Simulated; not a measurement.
# Bi2As2O8, r2SCAN: a self-consistent calculation at fixed positions

Program: an electronic-structure code (development build), plane waves with its own PAW datasets. The cell is disordered. It was generated, and needn't be a real material.

## Input

Lengths are in Å, energies in eV and positions fractional. Keys for the starting density, mixing and convergence are left out.

```yaml
crystal:
  lattice:
    - [5.220044, 0.517864, -0.477078]
    - [0.032084, 6.042547, -0.867534]
    - [0.203306, -0.637021, 4.985316]
  atoms:
    - { symbol: Bi, position: [0.16479, 0.182818, 0.096804] }
    - { symbol: Bi, position: [0.569442, 0.176428, 0.643086] }
    - { symbol: As, position: [0.805194, 0.518096, 0.455277] }
    - { symbol: As, position: [0.675625, 0.93119, 0.071098] }
    - { symbol: O, position: [0.828298, 0.478776, 0.952882] }
    - { symbol: O, position: [0.482481, 0.470899, 0.109577] }
    - { symbol: O, position: [0.246847, 0.815182, 0.2518] }
    - { symbol: O, position: [0.032466, 0.741096, 0.82394] }
    - { symbol: O, position: [0.938481, 0.873268, 0.468594] }
    - { symbol: O, position: [0.139422, 0.413603, 0.740082] }
    - { symbol: O, position: [0.368746, 0.545699, 0.538549] }
    - { symbol: O, position: [0.276383, 0.875953, 0.654172] }
kpoints:
  mp_grid: { grid: [4, 3, 4], shift: [0.0, 0.5, 0.5] }
magnetization:
  spin_polarized: false
scf:
  occupations: { method: fermi_dirac }
  lower_state_search: "off"
hamiltonian:
  pseudopotentials: { kind: paw }
  xc: r2scan
basis:
  ecutwfc: 500
```

## Result

- Free energy: -39067.6995 eV per cell, -3255.6416 eV per atom (its zero depends on the PAW datasets)
- Energy extrapolated to zero smearing: -39067.5662 eV per cell
- Valence electrons: 108
- k-points at the start of the run: 24
- Spin: not polarised

Electrons near each atom are the smooth valence density's integral over a sphere (radii in Å: Bi 1.40, As 1.40, O 0.95). The spheres may overlap, only waves up to 11 Å⁻¹ are summed, and the values aren't ionic charges.

| Atom | Electrons |
|---|---|
| Bi 1 | 12.59 |
| Bi 2 | 12.65 |
| As 3 | 13.57 |
| As 4 | 13.70 |
| O 5 | 5.41 |
| O 6 | 5.39 |
| O 7 | 5.28 |
| O 8 | 5.33 |
| O 9 | 5.38 |
| O 10 | 5.41 |
| O 11 | 5.35 |
| O 12 | 5.34 |

Long-wave Fourier components of the smooth valence density, as its integral over the cell times exp(-iG·r), in electrons:

| h k l | d, Å | Re | Im |
|---|---|---|---|
| 0 1 0 | 5.854 | -1.98 | 0.38 |
| 1 0 0 | 5.229 | 0.34 | 4.48 |
| 0 0 1 | 4.846 | -0.51 | 0.97 |
| 0 1 -1 | 4.329 | 8.01 | -0.71 |
| 1 1 0 | 4.115 | -7.47 | 3.39 |
| 1 -1 0 | 3.715 | -2.71 | -11.0 |
| 1 0 -1 | 3.614 | -2.19 | -2.61 |
| 1 1 -1 | 3.522 | 0.97 | -0.91 |
| 1 0 1 | 3.498 | 3.30 | -1.61 |
| 0 1 1 | 3.330 | 14.2 | -7.82 |
| 1 -1 1 | 3.174 | 14.7 | 2.71 |
| 0 2 0 | 2.927 | 12.8 | 8.72 |
| 0 2 -1 | 2.857 | -5.33 | 10.4 |
| 1 1 1 | 2.856 | -20.9 | -2.03 |

This state isn't known to be the ground state.
